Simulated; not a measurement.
# CsF, BLYP: a self-consistent calculation at fixed positions

Program: an electronic-structure code (development build), plane waves with its own PAW datasets. The system is an isolated atom, molecule or cluster in a periodic box.

## Input

Lengths are in Å, energies in eV and positions fractional. Keys for the starting density, mixing and convergence are left out.

```yaml
crystal:
  lattice:
    - [12.026604, 0.0, 0.0]
    - [0.0, 11.672151, 0.0]
    - [0.0, 0.0, 9.846633]
  atoms:
    - { symbol: Cs, position: [0.566661, 0.808289, 0.807352] }
    - { symbol: F, position: [0.465302, 0.599988, 0.69871] }
kpoints:
  mp_grid: { grid: [1, 1, 1], shift: [0.0, 0.0, 0.0] }
magnetization:
  spin_polarized: false
scf:
  occupations: { method: cold, width: 0.2534 }
  lower_state_search: "off"
hamiltonian:
  pseudopotentials: { kind: paw }
  xc: blyp
basis:
  ecutwfc: 420
```

## Result

- Free energy: -6500.9147 eV per cell, -3250.4573 eV per atom (its zero depends on the PAW datasets)
- Energy extrapolated to zero smearing: -6500.9147 eV per cell
- Valence electrons: 16
- k-points at the start of the run: 1
- Spin: not polarised

Electrons near each atom are the smooth valence density's integral over a sphere (radii in Å: Cs 1.40, F 0.96). The spheres may overlap, only waves up to 11 Å⁻¹ are summed, and the values aren't ionic charges.

| Atom | Electrons |
|---|---|
| Cs 1 | 6.64 |
| F 2 | 6.59 |

Long-wave Fourier components of the smooth valence density, as its integral over the cell times exp(-iG·r), in electrons:

| h k l | d, Å | Re | Im |
|---|---|---|---|
| 1 0 0 | 12.027 | -14.5 | 1.50 |
| 0 1 0 | 11.672 | -3.39 | 11.6 |
| 0 0 1 | 9.847 | 0.26 | 14.1 |
| 1 1 0 | 8.376 | 1.71 | -8.02 |
| 1 -1 0 | 8.376 | 5.29 | 12.8 |
| 1 0 1 | 7.619 | -1.18 | -11.3 |
| 1 0 -1 | 7.619 | 1.18 | 14.3 |
| 0 1 1 | 7.526 | -7.40 | -2.34 |
| 0 1 -1 | 7.526 | 13.0 | 4.20 |
| 1 1 1 | 6.380 | 3.28 | 1.18 |
| 1 1 -1 | 6.380 | -10.8 | -2.58 |
| 1 -1 1 | 6.380 | -12.6 | 5.46 |
| 1 -1 -1 | 6.380 | 9.86 | -4.18 |
| 2 0 0 | 6.013 | 10.7 | -1.80 |

This state isn't known to be the ground state.
